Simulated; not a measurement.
# La3InO, PBE: a self-consistent calculation at fixed positions

Program: an electronic-structure code (development build), plane waves with its own PAW datasets. The cell is a known structure type with other elements put in, then strained and with its atoms displaced. It was generated, and needn't be a real material.

## Input

Lengths are in Å, energies in eV and positions fractional. Keys for the starting density, mixing and convergence are left out.

```yaml
crystal:
  lattice:
    - [5.099638, 0.038891, 0.011542]
    - [0.038891, 5.226502, 0.053049]
    - [0.011542, 0.053049, 5.252199]
  atoms:
    - { symbol: La, position: [0.99689, 0.492252, 0.492632] }
    - { symbol: La, position: [0.488639, 0.012115, 0.487165] }
    - { symbol: La, position: [0.490076, 0.494201, 0.001571] }
    - { symbol: In, position: [0.000729, 0.994613, 0.999871] }
    - { symbol: O, position: [0.500208, 0.506445, 0.504418] }
kpoints:
  mp_grid: { grid: [4, 4, 4], shift: [0.0, 0.0, 0.5] }
magnetization:
  spin_polarized: false
scf:
  occupations: { method: fermi_dirac }
  lower_state_search: "off"
hamiltonian:
  pseudopotentials: { kind: paw }
  xc: pbe
basis:
  ecutwfc: 420
```

## Result

- Free energy: -24920.1201 eV per cell, -4984.0240 eV per atom (its zero depends on the PAW datasets)
- Energy extrapolated to zero smearing: -24920.0613 eV per cell
- Valence electrons: 52
- k-points at the start of the run: 32
- Spin: not polarised

Electrons near each atom are the smooth valence density's integral over a sphere (radii in Å: La 1.40, In 1.40, O 0.95). The spheres may overlap, only waves up to 11 Å⁻¹ are summed, and the values aren't ionic charges.

| Atom | Electrons |
|---|---|
| La 1 | 8.26 |
| La 2 | 8.24 |
| La 3 | 8.24 |
| In 4 | 11.43 |
| O 5 | 5.62 |

Long-wave Fourier components of the smooth valence density, as its integral over the cell times exp(-iG·r), in electrons:

| h k l | d, Å | Re | Im |
|---|---|---|---|
| 0 0 1 | 5.251 | -2.25 | -0.89 |
| 0 1 0 | 5.225 | -2.28 | -0.65 |
| 1 0 0 | 5.099 | -2.17 | -0.90 |
| 0 1 1 | 3.742 | 8.46 | 0.33 |
| 1 1 0 | 3.677 | 8.44 | 0.25 |
| 0 1 -1 | 3.667 | 8.55 | 0.83 |
| 1 0 1 | 3.666 | 8.41 | 0.00 |
| 1 0 -1 | 3.651 | 8.47 | -0.21 |
| 1 -1 0 | 3.622 | 8.49 | -0.63 |
| 1 1 1 | 3.037 | 15.2 | 1.66 |
| 1 -1 -1 | 2.997 | 14.9 | -0.48 |
| 1 1 -1 | 2.988 | 14.8 | 0.45 |
| 1 -1 1 | 2.967 | 14.5 | 0.68 |
| 0 0 2 | 2.626 | 19.9 | 0.51 |

This state isn't known to be the ground state.
